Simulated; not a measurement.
# Nb2O6Sr2, r2SCAN: a self-consistent calculation at fixed positions

Program: an electronic-structure code (development build), plane waves with its own PAW datasets. The cell is a known structure type with other elements put in, at an estimated volume. It was generated, and needn't be a real material.

## Input

Lengths are in Å, energies in eV and positions fractional. Keys for the starting density, mixing and convergence are left out.

```yaml
crystal:
  lattice:
    - [0.0, 4.16886332, 4.16886332]
    - [4.16886332, 0.0, 4.16886332]
    - [4.16886332, 4.16886332, 0.0]
  atoms:
    - { symbol: Nb, position: [0.0, 0.0, 0.0], spin: 1.0 }
    - { symbol: Nb, position: [0.5, 0.5, 0.5], spin: -1.0 }
    - { symbol: O, position: [0.75, 0.25, 0.25] }
    - { symbol: O, position: [0.25, 0.75, 0.75] }
    - { symbol: O, position: [0.25, 0.75, 0.25] }
    - { symbol: O, position: [0.75, 0.25, 0.75] }
    - { symbol: O, position: [0.25, 0.25, 0.75] }
    - { symbol: O, position: [0.75, 0.75, 0.25] }
    - { symbol: Sr, position: [0.25, 0.25, 0.25] }
    - { symbol: Sr, position: [0.75, 0.75, 0.75] }
kpoints:
  mp_grid: { grid: [4, 4, 4], shift: [0.0, 0.0, 0.0] }
magnetization:
  spin_polarized: true
scf:
  occupations: { method: fermi_dirac }
hamiltonian:
  pseudopotentials: { kind: paw }
  xc: r2scan
basis:
  ecutwfc: 500
```

## Result

- Free energy: -19663.6839 eV per cell, -1966.3684 eV per atom (its zero depends on the PAW datasets)
- Energy extrapolated to zero smearing: -19663.6379 eV per cell
- Valence electrons: 82
- k-points at the start of the run: 8
- Spin: collinear, with every site's spin moment under 0.01 μB

Electrons near each atom are the smooth valence density's integral over a sphere (radii in Å: Nb 1.40, O 0.95, Sr 1.40). The spheres may overlap, only waves up to 11 Å⁻¹ are summed, and the values aren't ionic charges.

| Atom | Electrons |
|---|---|
| Nb 1 | 11.57 |
| Nb 2 | 11.57 |
| O 3 | 5.72 |
| O 4 | 5.72 |
| O 5 | 5.72 |
| O 6 | 5.72 |
| O 7 | 5.72 |
| O 8 | 5.72 |
| Sr 9 | 7.94 |
| Sr 10 | 7.94 |

Long-wave Fourier components of the smooth valence density, as its integral over the cell times exp(-iG·r), in electrons:

| h k l | d, Å | Re | Im |
|---|---|---|---|
| 0 1 1 | 4.169 | 15.6 | 0.00 |
| 1 0 1 | 4.169 | 15.6 | 0.00 |
| 1 1 0 | 4.169 | 15.6 | 0.00 |
| 0 1 -1 | 2.948 | 13.1 | 0.00 |
| 1 0 -1 | 2.948 | 13.1 | 0.00 |
| 1 1 2 | 2.948 | 13.1 | 0.00 |
| 1 2 1 | 2.948 | 13.1 | 0.00 |
| 1 -1 0 | 2.948 | 13.1 | 0.00 |
| 2 1 1 | 2.948 | 13.1 | 0.00 |
| 0 0 2 | 2.407 | -19.4 | 0.00 |
| 0 2 0 | 2.407 | -19.4 | 0.00 |
| 2 0 0 | 2.407 | -19.4 | 0.00 |
| 2 2 2 | 2.407 | -19.4 | 0.00 |
| 0 2 2 | 2.084 | 32.3 | 0.00 |

This state isn't known to be the ground state.
